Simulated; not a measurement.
# C3SiNAsPH9, PBE: a self-consistent calculation at fixed positions

Program: an electronic-structure code (development build), plane waves with its own PAW datasets. The system is an isolated atom, molecule or cluster in a periodic box.

## Input

Lengths are in Å, energies in eV and positions fractional. Keys for the starting density, mixing and convergence are left out.

```yaml
crystal:
  lattice:
    - [14.886325, 0.0, 0.0]
    - [0.0, 15.748159, 0.0]
    - [0.0, 0.0, 18.011641]
  atoms:
    - { symbol: C, position: [0.412706511, 0.582089313, 0.367315176] }
    - { symbol: C, position: [0.501552358, 0.538096911, 0.363030908] }
    - { symbol: Si, position: [0.499088379, 0.431445269, 0.400067271] }
    - { symbol: C, position: [0.466761689, 0.414066104, 0.483761423] }
    - { symbol: "N", position: [0.443020565, 0.484286522, 0.532471438] }
    - { symbol: As, position: [0.476822949, 0.484978345, 0.613676975] }
    - { symbol: P, position: [0.564149638, 0.375852327, 0.661935724] }
    - { symbol: H, position: [0.417423297, 0.651090509, 0.346568726] }
    - { symbol: H, position: [0.369109381, 0.545959807, 0.33437983] }
    - { symbol: H, position: [0.394196245, 0.586855186, 0.423435197] }
    - { symbol: H, position: [0.531581642, 0.544917635, 0.305062826] }
    - { symbol: H, position: [0.553735628, 0.578849825, 0.392812211] }
    - { symbol: H, position: [0.518363287, 0.359807013, 0.347478009] }
    - { symbol: H, position: [0.461370679, 0.348909491, 0.500210556] }
    - { symbol: H, position: [0.607835315, 0.36209045, 0.593302382] }
    - { symbol: H, position: [0.630890619, 0.423131163, 0.694937174] }
kpoints:
  mp_grid: { grid: [1, 1, 1], shift: [0.0, 0.0, 0.0] }
magnetization:
  spin_polarized: false
scf:
  occupations: { method: fermi_dirac }
  lower_state_search: "off"
hamiltonian:
  pseudopotentials: { kind: paw }
  xc: pbe
basis:
  ecutwfc: 420
```

## Result

- Free energy: -7523.2910 eV per cell, -470.2057 eV per atom (its zero depends on the PAW datasets)
- Energy extrapolated to zero smearing: -7523.2910 eV per cell
- Valence electrons: 50
- k-points at the start of the run: 1
- Spin: not polarised

Electrons near each atom are the smooth valence density's integral over a sphere (radii in Å: C 1.06, Si 1.40, N 1.02, As 1.40, P 1.39, H 0.66). The spheres may overlap, only waves up to 11 Å⁻¹ are summed, and the values aren't ionic charges.

| Atom | Electrons |
|---|---|
| C 1 | 4.70 |
| C 2 | 4.53 |
| Si 3 | 4.56 |
| C 4 | 4.54 |
| N 5 | 5.39 |
| As 6 | 15.06 |
| P 7 | 4.96 |
| H 8 | 0.81 |
| H 9 | 0.94 |
| H 10 | 0.93 |
| H 11 | 0.82 |
| H 12 | 0.81 |
| H 13 | 0.70 |
| H 14 | 0.89 |
| H 15 | 0.73 |
| H 16 | 0.76 |

Long-wave Fourier components of the smooth valence density, as its integral over the cell times exp(-iG·r), in electrons:

| h k l | d, Å | Re | Im |
|---|---|---|---|
| 0 0 1 | 18.012 | -36.6 | 3.35 |
| 0 1 0 | 15.748 | -43.9 | -6.44 |
| 1 0 0 | 14.886 | -46.0 | -4.98 |
| 0 1 1 | 11.856 | 39.1 | 1.78 |
| 0 1 -1 | 11.856 | 25.8 | 8.33 |
| 1 0 1 | 11.475 | 30.7 | 1.44 |
| 1 0 -1 | 11.475 | 37.0 | 8.11 |
| 1 1 0 | 10.818 | 43.4 | 11.2 |
| 1 -1 0 | 10.818 | 37.6 | -1.08 |
| 1 1 1 | 9.274 | -35.0 | -5.94 |
| 1 1 -1 | 9.274 | -28.0 | -13.1 |
| 1 -1 1 | 9.274 | -20.9 | 3.29 |
| 1 -1 -1 | 9.274 | -36.4 | -2.87 |
| 0 0 2 | 9.006 | 7.78 | -5.01 |

This state isn't known to be the ground state.
